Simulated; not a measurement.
# Co2La2Si2, PBE0: a self-consistent calculation at fixed positions

Program: an electronic-structure code (development build), plane waves with its own PAW datasets. The cell is a known structure type with other elements put in, at an estimated volume. It was generated, and needn't be a real material.

## Input

Lengths are in Å, energies in eV and positions fractional. Keys for the starting density, mixing and convergence are left out.

```yaml
crystal:
  lattice:
    - [4.169729, 0.0, 0.0]
    - [0.0, 4.169729, 0.0]
    - [0.0, 0.0, 6.843448]
  atoms:
    - { symbol: Co, position: [0.75, 0.25, 0.0] }
    - { symbol: Co, position: [0.25, 0.75, 0.0] }
    - { symbol: La, position: [0.25, 0.25, 0.676] }
    - { symbol: La, position: [0.75, 0.75, 0.324] }
    - { symbol: Si, position: [0.25, 0.25, 0.173] }
    - { symbol: Si, position: [0.75, 0.75, 0.827] }
kpoints:
  mp_grid: { grid: [3, 3, 2], shift: [0, 0, 0] }
magnetization:
  spin_polarized: false
scf:
  occupations: { method: fermi_dirac }
hamiltonian:
  pseudopotentials: { kind: paw }
  xc: pbe0
basis:
  ecutwfc: 420
```

## Result

The hybrid ran on the mesh above. Its free energy and density were then corrected to a 4×4×3 mesh, by adding the change that a PBE run showed between the two meshes.

- Free energy: -24031.0160 eV per cell, -4005.1693 eV per atom (its zero depends on the PAW datasets)
- Valence electrons: 64
- k-points at the start of the run: 6
- Spin: not polarised

Electrons near each atom are the smooth valence density's integral over a sphere (radii in Å: Co 1.39, La 1.40, Si 1.40). The spheres may overlap, only waves up to 11 Å⁻¹ are summed, and the values aren't ionic charges.

| Atom | Electrons |
|---|---|
| Co 1 | 16.89 |
| Co 2 | 16.89 |
| La 3 | 8.24 |
| La 4 | 8.24 |
| Si 5 | 3.51 |
| Si 6 | 3.51 |

Long-wave Fourier components of the smooth valence density, as its integral over the cell times exp(-iG·r), in electrons:

| h k l | d, Å | Re | Im |
|---|---|---|---|
| 0 0 1 | 6.843 | 27.1 | 0.00 |
| 0 1 1 | 3.561 | 6.31 | 0.00 |
| 0 1 -1 | 3.561 | -6.31 | 0.00 |
| 1 0 1 | 3.561 | 6.31 | 0.00 |
| 1 0 -1 | 3.561 | -6.31 | 0.00 |
| 0 0 2 | 3.422 | 18.9 | 0.00 |
| 1 1 0 | 2.948 | 15.5 | 0.00 |
| 1 -1 0 | 2.948 | -15.5 | 0.00 |
| 1 1 1 | 2.708 | 26.2 | 0.00 |
| 1 1 -1 | 2.708 | 26.2 | 0.00 |
| 1 -1 1 | 2.708 | -26.2 | 0.00 |
| 1 -1 -1 | 2.708 | -26.2 | 0.00 |
| 0 1 2 | 2.645 | -5.99 | 0.00 |
| 0 1 -2 | 2.645 | 5.99 | 0.00 |

This state isn't known to be the ground state.
